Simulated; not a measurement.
# Pd4O4H4Cl4, PBE: a self-consistent calculation at fixed positions

Program: an electronic-structure code (development build), plane waves with its own PAW datasets. The cell is a known structure type with other elements put in, at an estimated volume. It was generated, and needn't be a real material.

## Input

Lengths are in Å, energies in eV and positions fractional. Keys for the starting density, mixing and convergence are left out.

```yaml
crystal:
  lattice:
    - [5.563997, 0.0, 0.0]
    - [0.0, 6.681804, 0.0]
    - [-2.581925, 0.0, 5.567362]
  atoms:
    - { symbol: Pd, position: [0.25375, 0.11786, 0.96807] }
    - { symbol: Pd, position: [0.24625, 0.61786, 0.03193] }
    - { symbol: Pd, position: [0.74625, 0.88214, 0.03193] }
    - { symbol: Pd, position: [0.75375, 0.38214, 0.96807] }
    - { symbol: O, position: [0.1508, 0.3525, 0.1189] }
    - { symbol: O, position: [0.3492, 0.8525, 0.8811] }
    - { symbol: O, position: [0.8492, 0.6475, 0.8811] }
    - { symbol: O, position: [0.6508, 0.1475, 0.1189] }
    - { symbol: H, position: [0.22393, 0.349412, 0.2932] }
    - { symbol: H, position: [0.27607, 0.849412, 0.7068] }
    - { symbol: H, position: [0.77607, 0.650588, 0.7068] }
    - { symbol: H, position: [0.72393, 0.150588, 0.2932] }
    - { symbol: Cl, position: [0.3218, 0.409, 0.6886] }
    - { symbol: Cl, position: [0.1782, 0.909, 0.3114] }
    - { symbol: Cl, position: [0.6782, 0.591, 0.3114] }
    - { symbol: Cl, position: [0.8218, 0.091, 0.6886] }
kpoints:
  mp_grid: { grid: [4, 3, 3], shift: [0.5, 0.5, 0.0] }
magnetization:
  spin_polarized: false
scf:
  occupations: { method: fermi_dirac }
  lower_state_search: "off"
hamiltonian:
  pseudopotentials: { kind: paw }
  xc: pbe
basis:
  ecutwfc: 420
```

## Result

- Free energy: -34539.0341 eV per cell, -2158.6896 eV per atom (its zero depends on the PAW datasets)
- Energy extrapolated to zero smearing: -34538.9435 eV per cell
- Valence electrons: 128
- k-points at the start of the run: 12
- Spin: not polarised

Electrons near each atom are the smooth valence density's integral over a sphere (radii in Å: Pd 1.40, O 0.95, H 0.66, Cl 1.28). The spheres may overlap, only waves up to 11 Å⁻¹ are summed, and the values aren't ionic charges.

| Atom | Electrons |
|---|---|
| Pd 1 | 17.65 |
| Pd 2 | 17.65 |
| Pd 3 | 17.65 |
| Pd 4 | 17.65 |
| O 5 | 5.91 |
| O 6 | 5.91 |
| O 7 | 5.91 |
| O 8 | 5.91 |
| H 9 | 1.04 |
| H 10 | 1.04 |
| H 11 | 1.04 |
| H 12 | 1.04 |
| Cl 13 | 6.29 |
| Cl 14 | 6.29 |
| Cl 15 | 6.29 |
| Cl 16 | 6.29 |

Long-wave Fourier components of the smooth valence density, as its integral over the cell times exp(-iG·r), in electrons:

| h k l | d, Å | Re | Im |
|---|---|---|---|
| 0 0 1 | 5.567 | 67.6 | 0.00 |
| 0 1 1 | 4.277 | 4.53 | 0.00 |
| 0 1 -1 | 4.277 | -4.53 | 0.00 |
| 1 1 0 | 4.028 | -1.15 | 0.00 |
| 1 -1 0 | 4.028 | -1.15 | 0.00 |
| 1 1 -1 | 3.954 | -11.5 | 0.00 |
| 1 -1 -1 | 3.954 | -11.5 | 0.00 |
| 0 2 0 | 3.341 | 5.24 | 0.00 |
| 0 2 1 | 2.865 | -1.36 | 0.00 |
| 0 2 -1 | 2.865 | -1.36 | 0.00 |
| 1 1 1 | 2.841 | -2.81 | 0.00 |
| 1 -1 1 | 2.841 | -2.81 | 0.00 |
| 1 2 0 | 2.786 | -18.6 | 0.00 |
| 1 -2 0 | 2.786 | 18.6 | 0.00 |

This state isn't known to be the ground state.
